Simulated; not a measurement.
# Pb2Pd2O4, a composed functional: a self-consistent calculation at fixed positions

Program: an electronic-structure code (development build), plane waves with its own PAW datasets. The cell is disordered. It was generated, and needn't be a real material.

## Input

Lengths are in Å, energies in eV and positions fractional. Keys for the starting density, mixing and convergence are left out.

```yaml
crystal:
  lattice:
    - [5.020484, 0.444922, -0.346072]
    - [0.40265, 4.6777, 0.892304]
    - [-0.44202, 0.025692, 5.428383]
  atoms:
    - { symbol: Pb, position: [0.014104, 0.432339, 0.45692] }
    - { symbol: Pb, position: [0.642056, 0.977414, 0.472605] }
    - { symbol: Pd, position: [0.525011, 0.278901, 0.919842] }
    - { symbol: Pd, position: [0.207103, 0.843733, 0.732607] }
    - { symbol: O, position: [0.949696, 0.092102, 0.187664] }
    - { symbol: O, position: [0.420113, 0.550633, 0.285837] }
    - { symbol: O, position: [0.28926, 0.946902, 0.136213] }
    - { symbol: O, position: [0.937395, 0.757836, 0.048333] }
kpoints:
  mp_grid: { grid: [4, 4, 4], shift: [0.5, 0.0, 0.5] }
magnetization:
  spin_polarized: false
scf:
  occupations: { method: fermi_dirac }
  lower_state_search: "off"
hamiltonian:
  pseudopotentials: { kind: paw }
  xc: { exchange: { pbe: 0.49, rpbe: 0.51 }, correlation: pbesol }
basis:
  ecutwfc: 420
```

## Result

- Free energy: -40097.3558 eV per cell, -5012.1695 eV per atom (its zero depends on the PAW datasets)
- Energy extrapolated to zero smearing: -40097.2490 eV per cell
- Valence electrons: 88
- k-points at the start of the run: 32
- Spin: not polarised

Electrons near each atom are the smooth valence density's integral over a sphere (radii in Å: Pb 1.40, Pd 1.40, O 0.95). The spheres may overlap, only waves up to 11 Å⁻¹ are summed, and the values aren't ionic charges.

| Atom | Electrons |
|---|---|
| Pb 1 | 11.98 |
| Pb 2 | 11.98 |
| Pd 3 | 16.98 |
| Pd 4 | 17.15 |
| O 5 | 5.42 |
| O 6 | 5.39 |
| O 7 | 5.37 |
| O 8 | 5.37 |

Long-wave Fourier components of the smooth valence density, as the integral over the cell of the density times exp(-iG·r), in electrons:

| h k l | d, Å | Re | Im |
|---|---|---|---|
| 0 0 1 | 5.263 | 0.01 | 1.98 |
| 1 0 0 | 4.905 | -2.96 | -8.87 |
| 0 1 0 | 4.612 | 10.9 | 0.79 |
| 1 0 -1 | 3.968 | -18.5 | 1.80 |
| 0 1 1 | 3.904 | -1.94 | -1.88 |
| 1 1 0 | 3.732 | 10.4 | 11.1 |
| 1 0 1 | 3.300 | 0.24 | -7.04 |
| 0 1 -1 | 3.153 | 5.24 | -9.31 |
| 1 1 1 | 3.092 | 10.2 | 16.0 |
| 1 -1 0 | 3.081 | -12.6 | -11.5 |
| 1 -1 -1 | 3.018 | -7.12 | -15.4 |
| 1 1 -1 | 2.999 | 17.4 | 0.22 |
| 0 0 2 | 2.632 | 3.43 | 4.74 |
| 0 1 2 | 2.528 | 7.69 | -22.3 |

This state isn't known to be the ground state.
